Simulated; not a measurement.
# In6KPb, r2SCAN: a self-consistent calculation at fixed positions

Program: an electronic-structure code (development build), plane waves with its own PAW datasets. The cell is a known structure type with other elements put in, at an estimated volume. It was generated, and needn't be a real material.

## Input

Lengths are in Å, energies in eV and positions fractional. Keys for the starting density, mixing and convergence are left out.

```yaml
crystal:
  lattice:
    - [5.906526, 0.0, 0.0]
    - [-0.702426, 5.864611, 0.0]
    - [-0.702426, -0.791581, 5.810943]
  atoms:
    - { symbol: In, position: [0.272, 0.272, 0.861] }
    - { symbol: In, position: [0.861, 0.272, 0.272] }
    - { symbol: In, position: [0.272, 0.861, 0.272] }
    - { symbol: In, position: [0.728, 0.728, 0.139] }
    - { symbol: In, position: [0.728, 0.139, 0.728] }
    - { symbol: In, position: [0.139, 0.728, 0.728] }
    - { symbol: K, position: [0.5, 0.5, 0.5] }
    - { symbol: Pb, position: [0.0, 0.0, 0.0] }
kpoints:
  mp_grid: { grid: [3, 3, 3], shift: [0.0, 0.0, 0.0] }
magnetization:
  spin_polarized: false
scf:
  occupations: { method: methfessel_paxton, width: 0.2737 }
  lower_state_search: "off"
hamiltonian:
  pseudopotentials: { kind: paw }
  xc: r2scan
basis:
  ecutwfc: 500
```

## Result

- Free energy: -47124.7262 eV per cell, -5890.5908 eV per atom (its zero depends on the PAW datasets)
- Energy extrapolated to zero smearing: -47124.7226 eV per cell
- Valence electrons: 101
- k-points at the start of the run: 6
- Spin: not polarised

Electrons near each atom are the smooth valence density's integral over a sphere (radii in Å: In 1.40, K 1.40, Pb 1.40). The spheres may overlap, only waves up to 11 Å⁻¹ are summed, and the values aren't ionic charges.

| Atom | Electrons |
|---|---|
| In 1 | 11.65 |
| In 2 | 11.65 |
| In 3 | 11.65 |
| In 4 | 11.65 |
| In 5 | 11.65 |
| In 6 | 11.65 |
| K 7 | 8.03 |
| Pb 8 | 13.17 |

Long-wave Fourier components of the smooth valence density, as its integral over the cell times exp(-iG·r), in electrons:

| h k l | d, Å | Re | Im |
|---|---|---|---|
| 1 0 0 | 5.811 | 12.1 | 0.00 |
| 0 1 0 | 5.811 | 12.1 | 0.00 |
| 0 0 1 | 5.811 | 12.1 | 0.00 |
| 1 0 -1 | 4.418 | 2.96 | 0.00 |
| 1 -1 0 | 4.418 | 2.96 | 0.00 |
| 0 1 -1 | 4.418 | 2.96 | 0.00 |
| 1 1 0 | 3.857 | 22.4 | 0.00 |
| 0 1 1 | 3.857 | 22.4 | 0.00 |
| 1 0 1 | 3.857 | 22.4 | 0.00 |
| 1 1 -1 | 3.517 | 18.1 | 0.00 |
| 1 -1 1 | 3.517 | 18.1 | 0.00 |
| 1 -1 -1 | 3.517 | 18.1 | 0.00 |
| 1 1 1 | 2.977 | -34.8 | 0.00 |
| 2 0 0 | 2.905 | -18.6 | 0.00 |

This state isn't known to be the ground state.
